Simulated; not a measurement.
# IrBrOH, PBE: a self-consistent calculation at fixed positions

Program: an electronic-structure code (development build), plane waves with its own PAW datasets. The system is an isolated atom, molecule or cluster in a periodic box.

## Input

Lengths are in Å, energies in eV and positions fractional. Keys for the starting density, mixing and convergence are left out.

```yaml
crystal:
  lattice:
    - [11.768701, 0.0, 0.0]
    - [0.0, 13.289259, 0.0]
    - [0.0, 0.0, 14.15462]
  atoms:
    - { symbol: Ir, position: [0.503726664, 0.402394691, 0.445389127] }
    - { symbol: Br, position: [0.454385535, 0.437743593, 0.622206226] }
    - { symbol: O, position: [0.545614465, 0.533196242, 0.377793774] }
    - { symbol: H, position: [0.534558436, 0.597605309, 0.415109051] }
kpoints:
  mp_grid: { grid: [1, 1, 1], shift: [0.0, 0.0, 0.0] }
magnetization:
  spin_polarized: false
scf:
  occupations: { method: gaussian, width: 0.1963 }
  lower_state_search: "off"
hamiltonian:
  pseudopotentials: { kind: paw }
  xc: pbe
basis:
  ecutwfc: 420
```

## Result

- Free energy: -15296.1139 eV per cell, -3824.0285 eV per atom (its zero depends on the PAW datasets)
- Energy extrapolated to zero smearing: -15296.0225 eV per cell
- Valence electrons: 31
- k-points at the start of the run: 1
- Spin: not polarised

Electrons near each atom are the smooth valence density's integral over a sphere (radii in Å: Ir 1.40, Br 1.40, O 0.95, H 0.66). The spheres may overlap, only waves up to 11 Å⁻¹ are summed, and the values aren't ionic charges.

| Atom | Electrons |
|---|---|
| Ir 1 | 15.46 |
| Br 2 | 5.91 |
| O 3 | 5.66 |
| H 4 | 0.93 |

Long-wave Fourier components of the smooth valence density, as its integral over the cell times exp(-iG·r), in electrons:

| h k l | d, Å | Re | Im |
|---|---|---|---|
| 0 0 1 | 14.155 | -25.4 | -5.41 |
| 0 1 0 | 13.289 | -26.3 | -10.2 |
| 1 0 0 | 11.769 | -29.1 | 0.38 |
| 0 1 1 | 9.688 | 21.2 | 13.7 |
| 0 1 -1 | 9.688 | 21.6 | 4.50 |
| 1 0 1 | 9.049 | 26.6 | 4.96 |
| 1 0 -1 | 9.049 | 21.4 | -5.75 |
| 1 1 0 | 8.810 | 23.8 | 9.27 |
| 1 -1 0 | 8.810 | 25.6 | -10.1 |
| 1 1 1 | 7.480 | -21.6 | -13.1 |
| 1 1 -1 | 7.480 | -17.6 | -3.48 |
| 1 -1 1 | 7.480 | -23.5 | 4.72 |
| 1 -1 -1 | 7.480 | -18.1 | 13.4 |
| 0 0 2 | 7.077 | 12.5 | 9.96 |

This state isn't known to be the ground state.
